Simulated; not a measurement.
# IrP, PBE: a self-consistent calculation at fixed positions

Program: an electronic-structure code (development build), plane waves with its own PAW datasets. The cell is a known structure type with other elements put in, at an estimated volume. It was generated, and needn't be a real material.

## Input

Lengths are in Å, energies in eV and positions fractional. Keys for the starting density, mixing and convergence are left out.

```yaml
crystal:
  lattice:
    - [3.03592622, 0.0, 0.0]
    - [0.0, 3.03592622, 0.0]
    - [0.0, 0.0, 3.03592622]
  atoms:
    - { symbol: Ir, position: [0.5, 0.5, 0.5], spin: 1, spin_axis: [1.0, 0.0, 0.0] }
    - { symbol: P, position: [0.0, 0.0, 0.0] }
kpoints:
  mp_grid: { grid: [6, 6, 6], shift: [0.0, 0.0, 0.0] }
magnetization:
  noncollinear: true
  spin_orbit: false
  spin_spiral: { q: [0.0, 0.0, 0.0] }
scf:
  occupations: { method: fermi_dirac }
hamiltonian:
  pseudopotentials: { kind: paw }
  xc: pbe
basis:
  ecutwfc: 420
```

## Result

- Free energy: -12690.6709 eV per cell, -6345.3355 eV per atom (its zero depends on the PAW datasets)
- Energy extrapolated to zero smearing: -12690.6345 eV per cell
- Valence electrons: 22
- k-points at the start of the run: 20
- Spin: spinor wavefunctions, with every site's spin moment under 0.01 μB

Electrons near each atom are the smooth valence density's integral over a sphere (radii in Å: Ir 1.40, P 1.39). The spheres may overlap, only waves up to 11 Å⁻¹ are summed, and the values aren't ionic charges.

| Atom | Electrons |
|---|---|
| Ir 1 | 16.02 |
| P 2 | 4.76 |

Long-wave Fourier components of the smooth valence density, as its integral over the cell times exp(-iG·r), in electrons:

| h k l | d, Å | Re | Im |
|---|---|---|---|
| 0 0 1 | 3.036 | -8.29 | 0.00 |
| 0 1 0 | 3.036 | -8.29 | 0.00 |
| 1 0 0 | 3.036 | -8.29 | 0.00 |
| 0 1 1 | 2.147 | 6.93 | 0.00 |
| 0 1 -1 | 2.147 | 6.93 | 0.00 |
| 1 0 1 | 2.147 | 6.93 | 0.00 |
| 1 0 -1 | 2.147 | 6.93 | 0.00 |
| 1 1 0 | 2.147 | 6.93 | 0.00 |
| 1 -1 0 | 2.147 | 6.93 | 0.00 |
| 1 1 1 | 1.753 | -4.31 | 0.00 |
| 1 1 -1 | 1.753 | -4.31 | 0.00 |
| 1 -1 1 | 1.753 | -4.31 | 0.00 |
| 1 -1 -1 | 1.753 | -4.31 | 0.00 |
| 0 0 2 | 1.518 | 2.80 | 0.00 |

This state isn't known to be the ground state.
